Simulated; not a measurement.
# CdNa4Lu2, PBE: a self-consistent calculation at fixed positions

Program: an electronic-structure code (development build), plane waves with its own PAW datasets. The cell is a known structure type with other elements put in, at an estimated volume. It was generated, and needn't be a real material.

## Input

Lengths are in Å, energies in eV and positions fractional. Keys for the starting density, mixing and convergence are left out.

```yaml
crystal:
  lattice:
    - [2.974848, 5.152588, 0.0]
    - [-2.974848, 5.152588, 0.0]
    - [-2.974848, 1.717526, 9.420095]
  atoms:
    - { symbol: Cd, position: [0.0, 0.0, 0.0] }
    - { symbol: Na, position: [0.3921, 0.2158, 0.1763] }
    - { symbol: Na, position: [0.6079, 0.7842, 0.8237] }
    - { symbol: Lu, position: [0.0884, 0.8232, 0.2652] }
    - { symbol: Lu, position: [0.9116, 0.1768, 0.7348] }
    - { symbol: Na, position: [0.208, 0.584, 0.624] }
    - { symbol: Na, position: [0.792, 0.416, 0.376] }
kpoints:
  mp_grid: { grid: [4, 4, 2], shift: [0.0, 0.0, 0.5] }
magnetization:
  spin_polarized: false
scf:
  occupations: { method: fermi_dirac }
  lower_state_search: "off"
hamiltonian:
  pseudopotentials: { kind: paw }
  xc: pbe
basis:
  ecutwfc: 420
```

## Result

- Free energy: -43659.0115 eV per cell, -6237.0016 eV per atom (its zero depends on the PAW datasets)
- Energy extrapolated to zero smearing: -43658.8845 eV per cell
- Valence electrons: 106
- k-points at the start of the run: 10
- Spin: not polarised

Electrons near each atom are the smooth valence density's integral over a sphere (radii in Å: Cd 1.40, Na 1.40, Lu 1.40). The spheres may overlap, only waves up to 11 Å⁻¹ are summed, and the values aren't ionic charges.

| Atom | Electrons |
|---|---|
| Cd 1 | 19.01 |
| Na 2 | 8.21 |
| Na 3 | 8.21 |
| Lu 4 | 22.81 |
| Lu 5 | 22.81 |
| Na 6 | 8.26 |
| Na 7 | 8.26 |

Long-wave Fourier components of the smooth valence density, as its integral over the cell times exp(-iG·r), in electrons:

| h k l | d, Å | Re | Im |
|---|---|---|---|
| 0 0 1 | 9.420 | 10.1 | 0.00 |
| 1 1 0 | 5.069 | 45.1 | 0.00 |
| 0 1 1 | 5.069 | 45.1 | 0.00 |
| 1 0 0 | 5.069 | 45.1 | 0.00 |
| 1 1 1 | 4.841 | 25.5 | 0.00 |
| 0 1 0 | 4.841 | 25.5 | 0.00 |
| 1 0 -1 | 4.841 | 25.5 | 0.00 |
| 0 0 2 | 4.710 | -32.7 | 0.00 |
| 0 1 2 | 4.163 | -14.1 | 0.00 |
| 1 1 -1 | 4.163 | -14.1 | 0.00 |
| 1 0 1 | 4.163 | -14.1 | 0.00 |
| 1 1 2 | 3.808 | 7.47 | 0.00 |
| 0 1 -1 | 3.808 | 7.46 | 0.00 |
| 1 0 -2 | 3.808 | 7.47 | 0.00 |

This state isn't known to be the ground state.
